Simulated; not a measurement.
# NdN4Bi2Cl, PBE: a self-consistent calculation at fixed positions

Program: an electronic-structure code (development build), plane waves with its own PAW datasets. The cell is a known structure type with other elements put in, then strained and with its atoms displaced. It was generated, and needn't be a real material.

## Input

Lengths are in Å, energies in eV and positions fractional. Keys for the starting density, mixing and convergence are left out.

```yaml
crystal:
  lattice:
    - [3.83282, 0.035541, -0.005098]
    - [0.035541, 3.766024, -0.020324]
    - [-0.011781, -0.046968, 8.952921]
  atoms:
    - { symbol: Nd, position: [0.989391, 0.005982, 0.993574] }
    - { symbol: "N", position: [0.503803, 0.014602, 0.845109] }
    - { symbol: "N", position: [0.002569, 0.512704, 0.847931] }
    - { symbol: "N", position: [0.489432, 0.997347, 0.148518] }
    - { symbol: "N", position: [0.995001, 0.505467, 0.155097] }
    - { symbol: Bi, position: [0.499925, 0.491218, 0.724634] }
    - { symbol: Bi, position: [0.50826, 0.505136, 0.282645] }
    - { symbol: Cl, position: [0.011915, 0.9929, 0.501009] }
kpoints:
  mp_grid: { grid: [5, 5, 2], shift: [0.0, 0.0, 0.0] }
magnetization:
  spin_polarized: false
scf:
  occupations: { method: fermi_dirac }
  lower_state_search: "off"
hamiltonian:
  pseudopotentials: { kind: paw }
  xc: pbe
basis:
  ecutwfc: 420
```

## Result

- Free energy: -34737.2839 eV per cell, -4342.1605 eV per atom (its zero depends on the PAW datasets)
- Energy extrapolated to zero smearing: -34737.2134 eV per cell
- Valence electrons: 71
- k-points at the start of the run: 26
- Spin: not polarised

Electrons near each atom are the smooth valence density's integral over a sphere (radii in Å: Nd 1.40, N 1.02, Bi 1.40, Cl 1.28). The spheres may overlap, only waves up to 11 Å⁻¹ are summed, and the values aren't ionic charges.

| Atom | Electrons |
|---|---|
| Nd 1 | 11.90 |
| N 2 | 4.87 |
| N 3 | 4.85 |
| N 4 | 4.77 |
| N 5 | 4.77 |
| Bi 6 | 12.97 |
| Bi 7 | 12.88 |
| Cl 8 | 6.19 |

Long-wave Fourier components of the smooth valence density, as its integral over the cell times exp(-iG·r), in electrons:

| h k l | d, Å | Re | Im |
|---|---|---|---|
| 0 0 1 | 8.953 | 12.2 | 0.73 |
| 0 0 2 | 4.476 | -11.1 | 1.58 |
| 1 0 0 | 3.832 | -6.25 | 0.60 |
| 0 1 0 | 3.765 | -6.19 | -0.17 |
| 1 0 -1 | 3.526 | 6.55 | 0.57 |
| 1 0 1 | 3.520 | 7.15 | 0.80 |
| 0 1 -1 | 3.484 | 5.97 | -0.78 |
| 0 1 1 | 3.458 | 7.85 | 0.02 |
| 0 0 3 | 2.984 | -2.11 | 0.09 |
| 1 0 -2 | 2.915 | 24.0 | -0.13 |
| 1 0 2 | 2.908 | 23.3 | -0.22 |
| 0 1 -2 | 2.897 | 23.8 | 0.36 |
| 0 1 2 | 2.866 | 23.5 | -0.27 |
| 1 1 0 | 2.711 | 10.1 | 0.29 |

This state isn't known to be the ground state.
